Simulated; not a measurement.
# Tm6Sb2, PBE +U: a self-consistent calculation at fixed positions

Program: an electronic-structure code (development build), plane waves with its own PAW datasets. The cell is a known structure type with other elements put in, at an estimated volume. It was generated, and needn't be a real material.

## Input

Lengths are in Å, energies in eV and positions fractional. Keys for the starting density, mixing and convergence are left out.

```yaml
crystal:
  lattice:
    - [0.0, 3.8381522, 3.8381522]
    - [7.6763044, 0.0, 7.6763044]
    - [3.8381522, 3.8381522, 0.0]
  atoms:
    - { symbol: Tm, position: [0.5, 0.25, 0.5], spin: 2.0 }
    - { symbol: Tm, position: [0.5, 0.75, 0.5], spin: 2.0 }
    - { symbol: Tm, position: [0.25, 0.125, 0.25], spin: 2.0 }
    - { symbol: Tm, position: [0.25, 0.625, 0.25], spin: 2.0 }
    - { symbol: Tm, position: [0.75, 0.375, 0.75], spin: 2.0 }
    - { symbol: Tm, position: [0.75, 0.875, 0.75], spin: 2.0 }
    - { symbol: Sb, position: [0.0, 0.0, 0.0] }
    - { symbol: Sb, position: [0.0, 0.5, 0.0] }
kpoints:
  mp_grid: { grid: [4, 2, 4], shift: [0.0, 0.0, 0.0] }
magnetization:
  spin_polarized: true
scf:
  occupations: { method: fermi_dirac }
hamiltonian:
  pseudopotentials: { kind: paw }
  xc: pbe
  hubbard:
    projectors: all-electron-ortho-atomic
    sites: [{ species: Tm, l: f, u: 4.79, j: 0.65 }]
basis:
  ecutwfc: 420
```

## Result

- Free energy: -90438.7384 eV per cell, -11304.8423 eV per atom (its zero depends on the PAW datasets)
- Energy extrapolated to zero smearing: -90438.6086 eV per cell
- Valence electrons: 168
- k-points at the start of the run: 20 (the crystal's symmetry wasn't imposed)
- Spin: collinear
- Total spin moment of the cell: about 6.7 μB

Electrons near each atom are the smooth valence density's integral over a sphere (radii in Å: Tm 1.40, Sb 1.40). The spheres may overlap, only waves up to 11 Å⁻¹ are summed, and the values aren't ionic charges. The spin moments are the program's own, from other spheres that don't overlap.

| Atom | Electrons | Spin moment, μB |
|---|---|---|
| Tm 1 | 20.99 | 1.06 |
| Tm 2 | 20.99 | 1.06 |
| Tm 3 | 20.98 | 1.10 |
| Tm 4 | 20.98 | 1.10 |
| Tm 5 | 20.98 | 1.10 |
| Tm 6 | 20.98 | 1.10 |
| Sb 7 | 13.03 | 0.00 |
| Sb 8 | 13.03 | 0.00 |

Long-wave Fourier components of the smooth valence density, as its integral over the cell times exp(-iG·r), in electrons:

| h k l | d, Å | Re | Im |
|---|---|---|---|
| 0 0 1 | 4.432 | -14.6 | 0.00 |
| 0 2 0 | 4.432 | -14.6 | 0.00 |
| 1 0 0 | 4.432 | -14.6 | 0.00 |
| 1 2 1 | 4.432 | -14.6 | 0.00 |
| 0 2 1 | 3.838 | -14.4 | 0.00 |
| 1 0 1 | 3.838 | -14.4 | 0.00 |
| 1 2 0 | 3.838 | -14.4 | 0.00 |
| 0 2 -1 | 2.714 | 106 | 0.00 |
| 1 0 -1 | 2.714 | 106 | 0.00 |
| 1 2 2 | 2.714 | 106 | 0.00 |
| 1 4 1 | 2.714 | 106 | 0.00 |
| 1 -2 0 | 2.714 | 106 | 0.00 |
| 2 2 1 | 2.714 | 106 | 0.00 |
| 2 1 0 | 2.341 | 0.00 | -0.03 |

This state isn't known to be the ground state. An open f shell has many self-consistent states, and a run often ends in a higher one.
